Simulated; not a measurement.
# Tl2Pd8K2, a composed functional: a self-consistent calculation at fixed positions

Program: an electronic-structure code (development build), plane waves with its own PAW datasets. The cell is a known structure type with other elements put in, at an estimated volume. It was generated, and needn't be a real material.

## Input

Lengths are in Å, energies in eV and positions fractional. Keys for the starting density, mixing and convergence are left out.

```yaml
crystal:
  lattice:
    - [0.0, 6.16556798, 0.0]
    - [6.16556798, 0.0, 0.0]
    - [3.08278399, 3.08278399, -6.85575047]
  atoms:
    - { symbol: Tl, position: [0.375, 0.125, 0.75] }
    - { symbol: Tl, position: [0.625, 0.875, 0.25] }
    - { symbol: Pd, position: [0.7084, 0.3717, 0.5796] }
    - { symbol: Pd, position: [0.8717, 0.712, 0.0796] }
    - { symbol: Pd, position: [0.212, 0.0487, 0.5796] }
    - { symbol: Pd, position: [0.5487, 0.2084, 0.0796] }
    - { symbol: Pd, position: [0.2916, 0.6283, 0.4204] }
    - { symbol: Pd, position: [0.1283, 0.288, 0.9204] }
    - { symbol: Pd, position: [0.788, 0.9513, 0.4204] }
    - { symbol: Pd, position: [0.4513, 0.7916, 0.9204] }
    - { symbol: K, position: [0.875, 0.625, 0.75] }
    - { symbol: K, position: [0.125, 0.375, 0.25] }
kpoints:
  mp_grid: { grid: [3, 3, 3], shift: [0.0, 0.0, 0.0] }
magnetization:
  spin_polarized: false
scf:
  occupations: { method: methfessel_paxton, width: 0.0323 }
  lower_state_search: "off"
hamiltonian:
  pseudopotentials: { kind: paw }
  xc: { exchange: { rpw86: 0.39, rpbe: 0.61 }, correlation: pbe }
basis:
  ecutwfc: 420
```

## Result

- Free energy: -82005.8379 eV per cell, -6833.8198 eV per atom (its zero depends on the PAW datasets)
- Energy extrapolated to zero smearing: -82005.8371 eV per cell
- Valence electrons: 188
- k-points at the start of the run: 6
- Spin: not polarised

Electrons near each atom are the smooth valence density's integral over a sphere (radii in Å: Tl 1.40, Pd 1.40, K 1.40). The spheres may overlap, only waves up to 11 Å⁻¹ are summed, and the values aren't ionic charges.

| Atom | Electrons |
|---|---|
| Tl 1 | 12.74 |
| Tl 2 | 12.74 |
| Pd 3 | 17.47 |
| Pd 4 | 17.47 |
| Pd 5 | 17.47 |
| Pd 6 | 17.47 |
| Pd 7 | 17.47 |
| Pd 8 | 17.47 |
| Pd 9 | 17.47 |
| Pd 10 | 17.47 |
| K 11 | 8.08 |
| K 12 | 8.08 |

Long-wave Fourier components of the smooth valence density, as its integral over the cell times exp(-iG·r), in electrons:

| h k l | d, Å | Re | Im |
|---|---|---|---|
| 0 1 0 | 5.623 | 13.6 | 0.00 |
| 0 1 1 | 5.623 | 13.6 | 0.00 |
| 1 0 0 | 5.623 | -13.6 | 0.00 |
| 1 0 1 | 5.623 | 13.6 | 0.00 |
| 1 1 0 | 3.679 | -28.6 | 0.00 |
| 1 1 2 | 3.679 | 28.6 | 0.00 |
| 1 -1 1 | 3.679 | 28.6 | 0.00 |
| 1 -1 -1 | 3.679 | -28.6 | 0.00 |
| 0 1 2 | 3.672 | -22.1 | 0.00 |
| 0 1 -1 | 3.672 | -22.1 | 0.00 |
| 1 0 2 | 3.672 | 22.1 | 0.00 |
| 1 0 -1 | 3.672 | -22.1 | 0.00 |
| 0 0 2 | 3.428 | 28.3 | 0.00 |
| 0 2 1 | 3.083 | -44.3 | 0.00 |

This state isn't known to be the ground state.
